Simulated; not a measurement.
# Ni2Rh2, LDA: a self-consistent calculation at fixed positions

Program: an electronic-structure code (development build), plane waves with its own PAW datasets. The cell is a known structure type with other elements put in, at an estimated volume. It was generated, and needn't be a real material.

## Input

Lengths are in Å, energies in eV and positions fractional. Keys for the starting density, mixing and convergence are left out.

```yaml
crystal:
  lattice:
    - [1.701862, 2.94770691, 0.0]
    - [-1.701862, 2.94770691, 0.0]
    - [0.0, 0.0, 4.5190208]
  atoms:
    - { symbol: Ni, position: [0.0, 0.0, 0.0] }
    - { symbol: Ni, position: [0.0, 0.0, 0.5] }
    - { symbol: Rh, position: [0.3333, 0.3334, 0.25] }
    - { symbol: Rh, position: [0.6666, 0.6667, 0.75] }
kpoints:
  mp_grid: { grid: [6, 6, 4], shift: [0.0, 0.0, 0.0] }
magnetization:
  spin_polarized: false
scf:
  occupations: { method: methfessel_paxton, width: 0.0226 }
  lower_state_search: "off"
hamiltonian:
  pseudopotentials: { kind: paw }
  xc: lda
basis:
  ecutwfc: 420
```

## Result

- Free energy: -24100.3264 eV per cell, -6025.0816 eV per atom (its zero depends on the PAW datasets)
- Energy extrapolated to zero smearing: -24100.3266 eV per cell
- Valence electrons: 70
- k-points at the start of the run: 39
- Spin: not polarised

Electrons near each atom are the smooth valence density's integral over a sphere (radii in Å: Ni 1.38, Rh 1.40). The spheres may overlap, only waves up to 11 Å⁻¹ are summed, and the values aren't ionic charges.

| Atom | Electrons |
|---|---|
| Ni 1 | 19.01 |
| Ni 2 | 19.01 |
| Rh 3 | 16.81 |
| Rh 4 | 16.81 |

Long-wave Fourier components of the smooth valence density, as its integral over the cell times exp(-iG·r), in electrons:

| h k l | d, Å | Re | Im |
|---|---|---|---|
| 1 0 0 | 2.948 | 16.4 | 0.00 |
| 0 1 0 | 2.948 | 16.4 | 0.00 |
| 1 1 0 | 2.948 | 16.4 | 0.00 |
| 1 0 1 | 2.469 | -15.3 | 0.00 |
| 1 0 -1 | 2.469 | 15.3 | 0.00 |
| 0 1 1 | 2.469 | -15.3 | 0.00 |
| 0 1 -1 | 2.469 | 15.3 | 0.00 |
| 1 1 1 | 2.469 | 15.3 | 0.00 |
| 1 1 -1 | 2.469 | -15.3 | 0.00 |
| 0 0 2 | 2.260 | 7.14 | 0.00 |
| 1 0 2 | 1.793 | 24.4 | 0.00 |
| 1 0 -2 | 1.793 | 24.4 | 0.00 |
| 0 1 2 | 1.793 | 24.4 | 0.00 |
| 0 1 -2 | 1.793 | 24.4 | 0.00 |

This state isn't known to be the ground state.
